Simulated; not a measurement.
# Cd2, a composed functional: a self-consistent calculation at fixed positions

Program: an electronic-structure code (development build), plane waves with its own PAW datasets. The cell is a known structure type with other elements put in, at an estimated volume. It was generated, and needn't be a real material.

## Input

Lengths are in Å, energies in eV and positions fractional. Keys for the starting density, mixing and convergence are left out.

```yaml
crystal:
  lattice:
    - [1.635992, 2.83362, 0.0]
    - [-1.635992, 2.83362, 0.0]
    - [0.0, 0.0, 5.123426]
  atoms:
    - { symbol: Cd, position: [0.33333, 0.33334, 0.25] }
    - { symbol: Cd, position: [0.66666, 0.66667, 0.75] }
kpoints:
  mp_grid: { grid: [4, 4, 2], shift: [0, 0, 0] }
magnetization:
  spin_polarized: false
scf:
  occupations: { method: methfessel_paxton, width: 0.0189 }
hamiltonian:
  pseudopotentials: { kind: paw }
  xc:
    exchange: pbe
    correlation: pbe
    exx: { coeff: 0.376, omega: 0.329 }
basis:
  ecutwfc: 420
```

## Result

The hybrid ran on the mesh above. Its free energy and density were then corrected to a 6×6×4 mesh, by adding the change that a PBE run showed between the two meshes.

- Free energy: -16519.8026 eV per cell, -8259.9013 eV per atom (its zero depends on the PAW datasets)
- Valence electrons: 40
- k-points at the start of the run: 8
- Spin: not polarised

Electrons near each atom are the smooth valence density's integral over a sphere (radii in Å: Cd 1.40). The spheres may overlap, only waves up to 11 Å⁻¹ are summed, and the values aren't ionic charges.

| Atom | Electrons |
|---|---|
| Cd 1 | 18.64 |
| Cd 2 | 18.64 |

Long-wave Fourier components of the smooth valence density, as its integral over the cell times exp(-iG·r), in electrons:

| h k l | d, Å | Re | Im |
|---|---|---|---|
| 0 1 0 | 2.834 | -12.9 | 0.00 |
| 1 0 0 | 2.834 | -12.9 | 0.00 |
| 1 1 0 | 2.834 | -12.9 | 0.00 |
| 0 0 2 | 2.562 | -23.8 | 0.00 |
| 0 1 1 | 2.480 | -20.1 | 0.00 |
| 0 1 -1 | 2.480 | 20.1 | 0.00 |
| 1 0 1 | 2.480 | -20.1 | 0.00 |
| 1 0 -1 | 2.480 | 20.1 | 0.00 |
| 1 1 1 | 2.480 | 20.1 | 0.00 |
| 1 1 -1 | 2.480 | -20.1 | 0.00 |
| 0 1 2 | 1.900 | 8.71 | 0.00 |
| 0 1 -2 | 1.900 | 8.71 | 0.00 |
| 1 0 2 | 1.900 | 8.71 | 0.00 |
| 1 0 -2 | 1.900 | 8.71 | 0.00 |

This state isn't known to be the ground state.
